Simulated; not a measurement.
# Ru3LuB2, PBE: a self-consistent calculation at fixed positions

Program: an electronic-structure code (development build), plane waves with its own PAW datasets. The cell is strained, with displaced atoms. It was generated, and needn't be a real material.

## Input

Lengths are in Å, energies in eV and positions fractional. Keys for the starting density, mixing and convergence are left out.

```yaml
crystal:
  lattice:
    - [2.851244, 4.719541, 0.077739]
    - [-2.675824, 4.618262, 0.014144]
    - [0.035264, 0.029416, 3.097163]
  atoms:
    - { symbol: Ru, position: [0.488325, 0.521046, 0.532958] }
    - { symbol: Ru, position: [0.506443, 0.987767, 0.484216] }
    - { symbol: Ru, position: [0.993675, 0.514217, 0.534741] }
    - { symbol: Lu, position: [0.004838, 0.997776, 0.954506] }
    - { symbol: B, position: [0.317178, 0.354813, 0.986093] }
    - { symbol: B, position: [0.702086, 0.642978, 0.955978] }
kpoints:
  mp_grid: { grid: [4, 4, 6], shift: [0.0, 0.0, 0.0] }
magnetization:
  spin_polarized: false
scf:
  occupations: { method: fermi_dirac }
  lower_state_search: "off"
hamiltonian:
  pseudopotentials: { kind: paw }
  xc: pbe
basis:
  ecutwfc: 420
```

## Result

- Free energy: -32682.2450 eV per cell, -5447.0408 eV per atom (its zero depends on the PAW datasets)
- Energy extrapolated to zero smearing: -32682.1764 eV per cell
- Valence electrons: 79
- k-points at the start of the run: 52
- Spin: not polarised

Electrons near each atom are the smooth valence density's integral over a sphere (radii in Å: Ru 1.40, Lu 1.40, B 1.15). The spheres may overlap, only waves up to 11 Å⁻¹ are summed, and the values aren't ionic charges.

| Atom | Electrons |
|---|---|
| Ru 1 | 15.52 |
| Ru 2 | 15.39 |
| Ru 3 | 15.68 |
| Lu 4 | 22.92 |
| B 5 | 3.04 |
| B 6 | 3.36 |

Long-wave Fourier components of the smooth valence density, as its integral over the cell times exp(-iG·r), in electrons:

| h k l | d, Å | Re | Im |
|---|---|---|---|
| 1 0 0 | 4.832 | 6.57 | -0.45 |
| 0 1 0 | 4.678 | 5.52 | 4.12 |
| 1 1 0 | 4.666 | 5.83 | -0.81 |
| 0 0 1 | 3.096 | -9.68 | 8.80 |
| 1 -1 0 | 2.762 | 9.46 | 0.80 |
| 2 1 0 | 2.754 | 9.55 | -1.14 |
| 1 2 0 | 2.669 | 9.54 | -0.67 |
| 1 0 1 | 2.642 | 22.9 | 4.78 |
| 1 1 1 | 2.602 | 22.5 | 5.14 |
| 0 1 -1 | 2.593 | 22.2 | -2.05 |
| 1 0 -1 | 2.573 | 22.3 | -5.68 |
| 0 1 1 | 2.571 | 20.9 | -2.44 |
| 1 1 -1 | 2.558 | 21.7 | -4.64 |
| 2 0 0 | 2.416 | 36.1 | 0.38 |

This state isn't known to be the ground state.
